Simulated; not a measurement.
# Pb2O6Rb4Zn, a composed functional: a self-consistent calculation at fixed positions

Program: an electronic-structure code (development build), plane waves with its own PAW datasets. The cell is a crystal's, with a point defect. It was generated, and needn't be a real material.

## Input

Lengths are in Å, energies in eV and positions fractional. Keys for the starting density, mixing and convergence are left out.

```yaml
crystal:
  lattice:
    - [5.501614, 3.812559, -0.089766]
    - [5.490169, -3.796008, 0.036195]
    - [0.029711, 0.101034, -6.070071]
  atoms:
    - { symbol: Pb, position: [0.089842, 0.906572, 0.748667] }
    - { symbol: Pb, position: [0.908212, 0.091746, 0.254453] }
    - { symbol: O, position: [0.120224, 0.123106, 0.998456] }
    - { symbol: O, position: [0.873631, 0.875976, 0.497245] }
    - { symbol: O, position: [0.877771, 0.874496, 0.000663] }
    - { symbol: O, position: [0.122289, 0.123966, 0.496243] }
    - { symbol: O, position: [0.390223, 0.607969, 0.806796] }
    - { symbol: O, position: [0.611024, 0.39088, 0.313349] }
    - { symbol: Rb, position: [0.481614, 0.190557, 0.754782] }
    - { symbol: Rb, position: [0.522224, 0.800755, 0.246736] }
    - { symbol: Rb, position: [0.806813, 0.516079, 0.756048] }
    - { symbol: Rb, position: [0.196623, 0.481466, 0.251878] }
    - { symbol: Zn, position: [0.313421, 0.658181, 0.585746] }
kpoints:
  mp_grid: { grid: [3, 3, 3], shift: [0.5, 0.5, 0.5] }
magnetization:
  spin_polarized: false
scf:
  occupations: { method: fermi_dirac }
  lower_state_search: "off"
hamiltonian:
  pseudopotentials: { kind: paw }
  xc: { exchange: b88, correlation: pbe }
total_charge: 2
basis:
  ecutwfc: 420
```

## Result

- Free energy: -43765.6207 eV per cell, -3366.5862 eV per atom (its zero depends on the PAW datasets)
- Energy extrapolated to zero smearing: -43765.5868 eV per cell
- Valence electrons: 110
- k-points at the start of the run: 14
- Spin: not polarised

Electrons near each atom are the smooth valence density's integral over a sphere (radii in Å: Pb 1.40, O 0.95, Rb 1.40, Zn 1.40). The spheres may overlap, only waves up to 11 Å⁻¹ are summed, and the values aren't ionic charges.

| Atom | Electrons |
|---|---|
| Pb 1 | 12.50 |
| Pb 2 | 12.11 |
| O 3 | 5.57 |
| O 4 | 5.54 |
| O 5 | 5.57 |
| O 6 | 5.55 |
| O 7 | 5.91 |
| O 8 | 5.44 |
| Rb 9 | 7.47 |
| Rb 10 | 7.46 |
| Rb 11 | 7.45 |
| Rb 12 | 7.48 |
| Zn 13 | 13.61 |

Long-wave Fourier components of the smooth valence density, as its integral over the cell times exp(-iG·r), in electrons:

| h k l | d, Å | Re | Im |
|---|---|---|---|
| 1 0 0 | 6.262 | 13.6 | -9.33 |
| 0 1 0 | 6.246 | 11.5 | 9.04 |
| 0 0 1 | 6.067 | -9.20 | 5.29 |
| 1 1 0 | 5.496 | 31.9 | 1.99 |
| 1 0 1 | 4.431 | 15.1 | 3.37 |
| 0 1 -1 | 4.400 | 15.8 | -1.68 |
| 0 1 1 | 4.306 | -7.02 | -6.99 |
| 1 0 -1 | 4.288 | -8.97 | 7.15 |
| 1 1 1 | 4.093 | -9.75 | 3.06 |
| 1 1 -1 | 4.054 | -7.57 | -6.26 |
| 1 -1 0 | 3.803 | 19.8 | 7.61 |
| 2 1 0 | 3.304 | 3.21 | -8.70 |
| 1 2 0 | 3.297 | -1.98 | 6.69 |
| 1 -1 1 | 3.271 | 24.3 | -6.29 |

This state isn't known to be the ground state.
